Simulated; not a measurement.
# W4Hf2, PBE: a self-consistent calculation at fixed positions

Program: an electronic-structure code (development build), plane waves with its own PAW datasets. The cell is strained, with displaced atoms. It was generated, and needn't be a real material.

## Input

Lengths are in Å, energies in eV and positions fractional. Keys for the starting density, mixing and convergence are left out.

```yaml
crystal:
  lattice:
    - [-0.082599, 3.789226, 3.846209]
    - [3.828227, -0.073622, 3.837232]
    - [3.836356, 3.788378, -0.081751]
  atoms:
    - { symbol: W, position: [0.655778, 0.590364, 0.664826] }
    - { symbol: W, position: [0.133653, 0.610397, 0.624469] }
    - { symbol: W, position: [0.619019, 0.664065, 0.094551] }
    - { symbol: W, position: [0.597221, 0.160886, 0.616825] }
    - { symbol: Hf, position: [0.028195, 0.009961, 0.014966] }
    - { symbol: Hf, position: [0.25604, 0.252428, 0.239256] }
kpoints:
  mp_grid: { grid: [4, 4, 4], shift: [0.0, 0.0, 0.5] }
magnetization:
  spin_polarized: false
scf:
  occupations: { method: fermi_dirac }
  lower_state_search: "off"
hamiltonian:
  pseudopotentials: { kind: paw }
  xc: pbe
basis:
  ecutwfc: 420
```

## Result

- Free energy: -72981.3531 eV per cell, -12163.5589 eV per atom (its zero depends on the PAW datasets)
- Energy extrapolated to zero smearing: -72981.2959 eV per cell
- Valence electrons: 108
- k-points at the start of the run: 32
- Spin: not polarised

Electrons near each atom are the smooth valence density's integral over a sphere (radii in Å: W 1.40, Hf 1.40). The spheres may overlap, only waves up to 11 Å⁻¹ are summed, and the values aren't ionic charges.

| Atom | Electrons |
|---|---|
| W 1 | 12.70 |
| W 2 | 12.64 |
| W 3 | 12.64 |
| W 4 | 12.62 |
| Hf 5 | 23.90 |
| Hf 6 | 23.87 |

Long-wave Fourier components of the smooth valence density, as its integral over the cell times exp(-iG·r), in electrons:

| h k l | d, Å | Re | Im |
|---|---|---|---|
| 1 0 0 | 4.492 | 5.24 | -11.2 |
| 0 0 1 | 4.491 | 11.0 | -5.92 |
| 0 1 0 | 4.479 | 4.43 | -10.4 |
| 1 1 1 | 4.366 | 6.87 | -2.22 |
| 1 1 0 | 3.881 | -2.14 | -3.51 |
| 0 1 1 | 3.872 | 2.53 | -4.28 |
| 1 0 1 | 3.825 | -4.31 | -5.06 |
| 1 0 -1 | 2.774 | 32.7 | -0.43 |
| 0 1 -1 | 2.751 | 32.7 | 7.40 |
| 1 -1 0 | 2.748 | 32.3 | -4.66 |
| 1 2 1 | 2.709 | 30.9 | -5.44 |
| 2 1 1 | 2.698 | 30.6 | -4.23 |
| 1 1 2 | 2.695 | 31.4 | -2.94 |
| 1 1 -1 | 2.360 | 17.0 | -26.3 |

This state isn't known to be the ground state.
